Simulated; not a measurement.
# AgAuAsKO4, revPBE: a self-consistent calculation at fixed positions

Program: an electronic-structure code (development build), plane waves with its own PAW datasets. The cell is a crystal's, with a point defect. It was generated, and needn't be a real material.

## Input

Lengths are in Å, energies in eV and positions fractional. Keys for the starting density, mixing and convergence are left out.

```yaml
crystal:
  lattice:
    - [-2.944272, 2.944291, 3.531183]
    - [2.945613, -2.947231, 3.534752]
    - [2.94531, 2.94827, -3.533634]
  atoms:
    - { symbol: Ag, position: [0.247643, 0.74686, 0.497759] }
    - { symbol: Au, position: [0.760362, 0.257282, 0.508023] }
    - { symbol: As, position: [0.992441, 0.994928, 0.004873] }
    - { symbol: K, position: [0.481007, 0.496052, 0.992842] }
    - { symbol: O, position: [0.024192, 0.692033, 0.009011] }
    - { symbol: O, position: [0.275918, 0.298816, 0.322403] }
    - { symbol: O, position: [0.71445, 0.05315, 0.02106] }
    - { symbol: O, position: [0.938219, 0.948912, 0.642421] }
kpoints:
  mp_grid: { grid: [4, 4, 4], shift: [0.5, 0.5, 0.5] }
magnetization:
  spin_polarized: false
scf:
  occupations: { method: fermi_dirac }
  lower_state_search: "off"
hamiltonian:
  pseudopotentials: { kind: paw }
  xc: revpbe
basis:
  ecutwfc: 420
```

## Result

- Free energy: -29427.9209 eV per cell, -3678.4901 eV per atom (its zero depends on the PAW datasets)
- Energy extrapolated to zero smearing: -29427.9125 eV per cell
- Valence electrons: 86
- k-points at the start of the run: 32
- Spin: not polarised

Electrons near each atom are the smooth valence density's integral over a sphere (radii in Å: Ag 1.40, Au 1.40, As 1.40, K 1.40, O 0.95). The spheres may overlap, only waves up to 11 Å⁻¹ are summed, and the values aren't ionic charges.

| Atom | Electrons |
|---|---|
| Ag 1 | 17.94 |
| Au 2 | 17.70 |
| As 3 | 17.02 |
| K 4 | 7.86 |
| O 5 | 5.74 |
| O 6 | 5.81 |
| O 7 | 5.82 |
| O 8 | 5.67 |

Long-wave Fourier components of the smooth valence density, as its integral over the cell times exp(-iG·r), in electrons:

| h k l | d, Å | Re | Im |
|---|---|---|---|
| 0 1 -1 | 4.527 | 11.8 | -0.03 |
| 0 1 0 | 4.526 | 10.9 | 0.51 |
| 1 0 -1 | 4.524 | 12.1 | 1.82 |
| 1 0 0 | 4.524 | 14.7 | 0.41 |
| 0 0 1 | 4.167 | -7.02 | -1.15 |
| 1 -1 0 | 4.165 | -6.78 | 2.14 |
| 1 1 -1 | 3.533 | -12.1 | 2.09 |
| 1 -1 1 | 2.946 | 30.1 | -0.79 |
| 1 -1 -1 | 2.946 | 29.0 | 0.36 |
| 0 2 -1 | 2.696 | 35.8 | -12.6 |
| 1 1 -2 | 2.695 | 34.4 | 13.8 |
| 1 1 0 | 2.694 | 34.8 | 13.4 |
| 2 0 -1 | 2.693 | 37.2 | -10.2 |
| 0 1 -2 | 2.470 | 2.98 | 11.9 |

This state isn't known to be the ground state.
